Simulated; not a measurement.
# HoH2, r2SCAN: a self-consistent calculation at fixed positions

Program: an electronic-structure code (development build), plane waves with its own PAW datasets. The cell is strained, with displaced atoms. It was generated, and needn't be a real material.

## Input

Lengths are in Å, energies in eV and positions fractional. Keys for the starting density, mixing and convergence are left out.

```yaml
crystal:
  lattice:
    - [0.002275, 2.541305, 2.575063]
    - [2.545824, -0.006269, 2.583607]
    - [2.539063, 2.543088, 0.000492]
  atoms:
    - { symbol: Ho, position: [0.022711, 0.04311, 0.044894] }
    - { symbol: H, position: [0.221277, 0.238778, 0.313094] }
    - { symbol: H, position: [0.781157, 0.715179, 0.764618] }
kpoints:
  mp_grid: { grid: [6, 6, 6], shift: [0.5, 0.0, 0.5] }
magnetization:
  spin_polarized: false
scf:
  occupations: { method: gaussian, width: 0.1131 }
  lower_state_search: "off"
hamiltonian:
  pseudopotentials: { kind: paw }
  xc: r2scan
basis:
  ecutwfc: 500
```

## Result

- Free energy: -11361.5165 eV per cell, -3787.1722 eV per atom (its zero depends on the PAW datasets)
- Energy extrapolated to zero smearing: -11361.4538 eV per cell
- Valence electrons: 23
- k-points at the start of the run: 108
- Spin: not polarised

Electrons near each atom are the smooth valence density's integral over a sphere (radii in Å: Ho 1.40, H 0.66). The spheres may overlap, only waves up to 11 Å⁻¹ are summed, and the values aren't ionic charges.

| Atom | Electrons |
|---|---|
| Ho 1 | 19.02 |
| H 2 | 0.73 |
| H 3 | 0.73 |

Long-wave Fourier components of the smooth valence density, as the integral over the cell of the density times exp(-iG·r), in electrons:

| h k l | d, Å | Re | Im |
|---|---|---|---|
| 0 1 0 | 2.959 | 12.8 | -3.59 |
| 1 1 1 | 2.949 | 10.3 | -8.57 |
| 0 0 1 | 2.948 | 12.6 | -3.67 |
| 1 0 0 | 2.946 | 13.6 | -1.90 |
| 1 1 0 | 2.579 | 9.71 | -5.09 |
| 1 0 1 | 2.545 | 9.58 | -4.60 |
| 0 1 1 | 2.541 | 8.84 | -6.18 |
| 0 1 -1 | 1.815 | 9.10 | 0.42 |
| 1 2 1 | 1.813 | 5.58 | -6.79 |
| 2 1 1 | 1.809 | 6.36 | -6.24 |
| 1 0 -1 | 1.807 | 8.95 | 1.34 |
| 1 -1 0 | 1.800 | 8.94 | 0.93 |
| 1 1 2 | 1.797 | 5.36 | -7.07 |
| 1 2 0 | 1.554 | 4.96 | -4.06 |

This state isn't known to be the ground state. Spin polarisation was switched off, and a magnetic state may lie much lower.
